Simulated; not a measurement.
# TiCrSb2Ni2, LDA +U: a self-consistent calculation at fixed positions

Program: an electronic-structure code (development build), plane waves with its own PAW datasets. The cell is a crystal's, with a point defect. It was generated, and needn't be a real material.

## Input

Lengths are in Å, energies in eV and positions fractional. Keys for the starting density, mixing and convergence are left out.

```yaml
crystal:
  lattice:
    - [-2.906234, -0.112414, 2.869349]
    - [2.94615, 0.029108, 2.909265]
    - [0.141522, 5.765394, -0.083305]
  atoms:
    - { symbol: Ti, position: [0.006122, 0.483919, 0.249801] }
    - { symbol: Cr, position: [0.508104, 0.995345, 0.739461] }
    - { symbol: Sb, position: [0.005038, 0.000611, 0.488166] }
    - { symbol: Sb, position: [0.476199, 0.512785, 0.003301] }
    - { symbol: Ni, position: [0.008464, 0.023897, 0.007778] }
    - { symbol: Ni, position: [0.492189, 0.501728, 0.500958] }
kpoints:
  mp_grid: { grid: [5, 4, 3], shift: [0.0, 0.0, 0.0] }
magnetization:
  spin_polarized: false
scf:
  occupations: { method: fermi_dirac, width: 0.0252 }
  lower_state_search: "off"
hamiltonian:
  pseudopotentials: { kind: paw }
  xc: lda
  hubbard:
    projectors: all-electron-ortho-atomic
    sites:
      - { species: Cr, l: d, u_eff: 3.22 }
      - { species: Ni, l: d, u_eff: 2.48 }
      - { species: Ti, l: d, u_eff: 5.47 }
basis:
  ecutwfc: 420
```

## Result

- Free energy: -29978.1404 eV per cell, -4996.3567 eV per atom (its zero depends on the PAW datasets)
- Energy extrapolated to zero smearing: -29978.1377 eV per cell
- Valence electrons: 92
- k-points at the start of the run: 31
- Spin: not polarised

Electrons near each atom are the smooth valence density's integral over a sphere (radii in Å: Ti 1.40, Cr 1.40, Sb 1.40, Ni 1.38). The spheres may overlap, only waves up to 11 Å⁻¹ are summed, and the values aren't ionic charges.

| Atom | Electrons |
|---|---|
| Ti 1 | 11.59 |
| Cr 2 | 13.77 |
| Sb 3 | 13.57 |
| Sb 4 | 13.51 |
| Ni 5 | 17.80 |
| Ni 6 | 17.83 |

Eigenvalues of the Hubbard occupation matrices (for one spin):

- Ti 1 3d: 0.12 0.14 0.37 0.44 0.48
- Cr 2 3d: 0.20 0.39 0.64 0.69 0.79
- Ni 5 3d: 0.88 0.89 0.89 0.92 0.92
- Ni 6 3d: 0.88 0.89 0.90 0.92 0.92

Long-wave Fourier components of the smooth valence density, as its integral over the cell times exp(-iG·r), in electrons:

| h k l | d, Å | Re | Im |
|---|---|---|---|
| 0 0 1 | 5.758 | -0.79 | 0.20 |
| 0 1 0 | 4.140 | 2.10 | -1.89 |
| 1 0 0 | 4.079 | -2.04 | -3.35 |
| 1 0 -1 | 3.418 | 11.0 | 18.2 |
| 0 1 1 | 3.383 | 7.28 | 15.2 |
| 0 1 -1 | 3.340 | 9.74 | -18.1 |
| 1 0 1 | 3.246 | 9.28 | -20.0 |
| 1 -1 0 | 2.923 | 27.8 | 5.64 |
| 1 1 0 | 2.888 | 27.5 | -2.17 |
| 0 0 2 | 2.879 | 27.7 | -1.81 |
| 1 -1 -1 | 2.660 | -0.01 | 5.86 |
| 1 1 -1 | 2.613 | 1.00 | 1.08 |
| 1 -1 1 | 2.557 | 0.63 | -0.95 |
| 1 1 1 | 2.552 | -0.41 | -5.51 |

This state isn't known to be the ground state.
